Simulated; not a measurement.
# Zn8S7, LDA: a self-consistent calculation at fixed positions

Program: an electronic-structure code (development build), plane waves with its own PAW datasets. The cell is a crystal's, with a point defect. It was generated, and needn't be a real material.

## Input

Lengths are in Å, energies in eV and positions fractional. Keys for the starting density, mixing and convergence are left out.

```yaml
crystal:
  lattice:
    - [0.0, 5.45481461, 5.45481461]
    - [5.45481461, 0.0, 5.45481461]
    - [5.45481461, 5.45481461, 0.0]
  atoms:
    - { symbol: Zn, position: [0.0, 0.0, 0.0] }
    - { symbol: Zn, position: [0.0, 0.0, 0.5] }
    - { symbol: Zn, position: [0.0, 0.5, 0.0] }
    - { symbol: Zn, position: [0.005959789, 0.498013404, 0.498013404], spin: 0.25 }
    - { symbol: Zn, position: [0.5, 0.0, 0.0] }
    - { symbol: Zn, position: [0.498013404, 0.005959789, 0.498013404], spin: 0.25 }
    - { symbol: Zn, position: [0.498013404, 0.498013404, 0.005959789], spin: 0.25 }
    - { symbol: Zn, position: [0.498013404, 0.498013404, 0.498013404], spin: 0.25 }
    - { symbol: S, position: [0.125, 0.125, 0.125] }
    - { symbol: S, position: [0.125, 0.125, 0.625] }
    - { symbol: S, position: [0.125, 0.625, 0.125] }
    - { symbol: S, position: [0.125, 0.625, 0.625] }
    - { symbol: S, position: [0.625, 0.125, 0.125] }
    - { symbol: S, position: [0.625, 0.125, 0.625] }
    - { symbol: S, position: [0.625, 0.625, 0.125] }
kpoints:
  mp_grid: { grid: [3, 3, 3], shift: [0.0, 0.0, 0.0] }
magnetization:
  spin_polarized: true
scf:
  occupations: { method: fermi_dirac }
hamiltonian:
  pseudopotentials: { kind: paw }
  xc: lda
basis:
  ecutwfc: 420
total_charge: 1
```

## Result

- Free energy: -32070.8166 eV per cell, -2138.0544 eV per atom (its zero depends on the PAW datasets)
- Energy extrapolated to zero smearing: -32070.8003 eV per cell
- Valence electrons: 137
- k-points at the start of the run: 4
- Spin: collinear, with every site's spin moment under 0.01 μB

Electrons near each atom are the smooth valence density's integral over a sphere (radii in Å: Zn 1.40, S 1.32). The spheres may overlap, only waves up to 11 Å⁻¹ are summed, and the values aren't ionic charges.

| Atom | Electrons |
|---|---|
| Zn 1 | 11.43 |
| Zn 2 | 11.43 |
| Zn 3 | 11.43 |
| Zn 4 | 11.25 |
| Zn 5 | 11.43 |
| Zn 6 | 11.25 |
| Zn 7 | 11.25 |
| Zn 8 | 11.25 |
| S 9 | 5.35 |
| S 10 | 5.34 |
| S 11 | 5.34 |
| S 12 | 5.34 |
| S 13 | 5.34 |
| S 14 | 5.34 |
| S 15 | 5.34 |

Long-wave Fourier components of the smooth valence density, as its integral over the cell times exp(-iG·r), in electrons:

| h k l | d, Å | Re | Im |
|---|---|---|---|
| 0 0 1 | 6.299 | 3.65 | -4.43 |
| 0 1 0 | 6.299 | 3.65 | -4.43 |
| 1 0 0 | 6.299 | 3.65 | -4.43 |
| 1 1 1 | 6.299 | -3.65 | -4.43 |
| 0 1 1 | 5.455 | 0.00 | 5.78 |
| 1 0 1 | 5.455 | 0.00 | 5.78 |
| 1 1 0 | 5.455 | 0.00 | 5.78 |
| 0 1 -1 | 3.857 | -3.68 | 0.00 |
| 1 0 -1 | 3.857 | -3.68 | 0.00 |
| 1 1 2 | 3.857 | 3.68 | 0.00 |
| 1 2 1 | 3.857 | 3.68 | 0.00 |
| 1 -1 0 | 3.857 | -3.68 | 0.00 |
| 2 1 1 | 3.857 | 3.68 | 0.00 |
| 0 1 2 | 3.289 | -2.10 | -2.36 |

This state isn't known to be the ground state.
